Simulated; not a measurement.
# As2EuMn2Rh, PBE: a self-consistent calculation at fixed positions

Program: an electronic-structure code (development build), plane waves with its own PAW datasets. The cell is a crystal's, with a point defect. It was generated, and needn't be a real material.

## Input

Lengths are in Å, energies in eV and positions fractional. Keys for the starting density, mixing and convergence are left out.

```yaml
crystal:
  lattice:
    - [2.260824, 4.007807, 0.025766]
    - [-2.225971, 3.987685, 0.005996]
    - [0.03332, 0.030905, 7.829459]
  atoms:
    - { symbol: As, position: [0.320004, 0.335416, 0.273521] }
    - { symbol: As, position: [0.660771, 0.676518, 0.742463] }
    - { symbol: Eu, position: [0.982126, 0.010043, 0.996348] }
    - { symbol: Mn, position: [0.340493, 0.32969, 0.623032] }
    - { symbol: Mn, position: [0.66135, 0.663289, 0.377589] }
    - { symbol: Rh, position: [0.053986, 0.938625, 0.492371] }
kpoints:
  mp_grid: { grid: [5, 5, 3], shift: [0.0, 0.5, 0.0] }
magnetization:
  spin_polarized: false
scf:
  occupations: { method: fermi_dirac }
  lower_state_search: "off"
hamiltonian:
  pseudopotentials: { kind: paw }
  xc: pbe
basis:
  ecutwfc: 420
```

## Result

- Free energy: -32671.2435 eV per cell, -5445.2073 eV per atom (its zero depends on the PAW datasets)
- Energy extrapolated to zero smearing: -32670.6028 eV per cell
- Valence electrons: 94
- k-points at the start of the run: 38
- Spin: not polarised

Electrons near each atom are the smooth valence density's integral over a sphere (radii in Å: As 1.40, Eu 1.40, Mn 1.40, Rh 1.40). The spheres may overlap, only waves up to 11 Å⁻¹ are summed, and the values aren't ionic charges.

| Atom | Electrons |
|---|---|
| As 1 | 13.88 |
| As 2 | 13.86 |
| Eu 3 | 14.59 |
| Mn 4 | 14.11 |
| Mn 5 | 14.15 |
| Rh 6 | 15.98 |

Long-wave Fourier components of the smooth valence density, as its integral over the cell times exp(-iG·r), in electrons:

| h k l | d, Å | Re | Im |
|---|---|---|---|
| 0 0 1 | 7.829 | -23.5 | -0.22 |
| 1 1 0 | 3.998 | 0.88 | 0.70 |
| 1 0 0 | 3.927 | -0.13 | -3.54 |
| 0 0 2 | 3.914 | 2.31 | 4.06 |
| 0 1 0 | 3.898 | 0.52 | 4.24 |
| 1 1 1 | 3.572 | 12.2 | -0.99 |
| 1 1 -1 | 3.549 | 3.12 | -0.58 |
| 1 0 1 | 3.527 | 3.05 | 4.62 |
| 1 0 -1 | 3.494 | 15.1 | 7.76 |
| 0 1 -1 | 3.494 | 14.1 | -4.78 |
| 0 1 1 | 3.484 | 3.54 | -3.46 |
| 1 1 2 | 2.808 | 43.3 | 1.96 |
| 1 0 2 | 2.788 | 13.8 | -1.38 |
| 1 1 -2 | 2.786 | 14.4 | 0.80 |

This state isn't known to be the ground state.
